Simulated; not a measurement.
# Ni5Si4, PBE: a self-consistent calculation at fixed positions

Program: an electronic-structure code (development build), plane waves with its own PAW datasets. The system is an isolated atom, molecule or cluster in a periodic box.

## Input

Lengths are in Å, energies in eV and positions fractional. Keys for the starting density, mixing and convergence are left out.

```yaml
crystal:
  lattice:
    - [15.207473, 0.0, 0.0]
    - [0.0, 15.207473, 0.0]
    - [0.0, 0.0, 15.207473]
  atoms:
    - { symbol: Ni, position: [0.370711042, 0.370711042, 0.5], spin: 2 }
    - { symbol: Si, position: [0.370711042, 0.5, 0.423831792] }
    - { symbol: Ni, position: [0.5, 0.5, 0.5], spin: 2 }
    - { symbol: Ni, position: [0.629288958, 0.370711042, 0.5], spin: 2 }
    - { symbol: Si, position: [0.5, 0.370711042, 0.576168208] }
    - { symbol: Si, position: [0.629288958, 0.5, 0.423831792] }
    - { symbol: Ni, position: [0.370711042, 0.629288958, 0.5], spin: 2 }
    - { symbol: Ni, position: [0.629288958, 0.629288958, 0.5], spin: 2 }
    - { symbol: Si, position: [0.5, 0.629288958, 0.576168208] }
kpoints:
  mp_grid: { grid: [1, 1, 1], shift: [0.0, 0.0, 0.0] }
magnetization:
  spin_polarized: true
scf:
  occupations: { method: gaussian, width: 0.0414 }
hamiltonian:
  pseudopotentials: { kind: paw }
  xc: pbe
basis:
  ecutwfc: 420
```

## Result

- Free energy: -31729.4445 eV per cell, -3525.4938 eV per atom (its zero depends on the PAW datasets)
- Energy extrapolated to zero smearing: -31729.4435 eV per cell
- Valence electrons: 106
- k-points at the start of the run: 1
- Spin: collinear
- Total spin moment of the cell: about 2.0 μB

Electrons near each atom are the smooth valence density's integral over a sphere (radii in Å: Ni 1.38, Si 1.40). The spheres may overlap, only waves up to 11 Å⁻¹ are summed, and the values aren't ionic charges. The spin moments are the program's own, from other spheres that don't overlap.

| Atom | Electrons | Spin moment, μB |
|---|---|---|
| Ni 1 | 17.35 | 0.37 |
| Si 2 | 3.17 | 0.02 |
| Ni 3 | 17.88 | -0.04 |
| Ni 4 | 17.35 | 0.37 |
| Si 5 | 3.17 | 0.02 |
| Si 6 | 3.17 | 0.02 |
| Ni 7 | 17.35 | 0.37 |
| Ni 8 | 17.35 | 0.37 |
| Si 9 | 3.17 | 0.02 |

Long-wave Fourier components of the smooth valence density, as its integral over the cell times exp(-iG·r), in electrons:

| h k l | d, Å | Re | Im |
|---|---|---|---|
| 0 0 1 | 15.207 | -102 | 0.00 |
| 0 1 0 | 15.207 | -79.6 | 0.00 |
| 1 0 0 | 15.207 | -79.6 | 0.00 |
| 0 1 1 | 10.753 | 76.7 | 1.04 |
| 0 1 -1 | 10.753 | 76.7 | -1.04 |
| 1 0 1 | 10.753 | 76.7 | -1.04 |
| 1 0 -1 | 10.753 | 76.7 | 1.04 |
| 1 1 0 | 10.753 | 60.8 | 0.00 |
| 1 -1 0 | 10.753 | 60.8 | 0.00 |
| 1 1 1 | 8.780 | -58.6 | 0.00 |
| 1 1 -1 | 8.780 | -58.6 | 0.00 |
| 1 -1 1 | 8.780 | -58.6 | 0.00 |
| 1 -1 -1 | 8.780 | -58.6 | 0.00 |
| 0 0 2 | 7.604 | 92.9 | 0.00 |

This state isn't known to be the ground state.
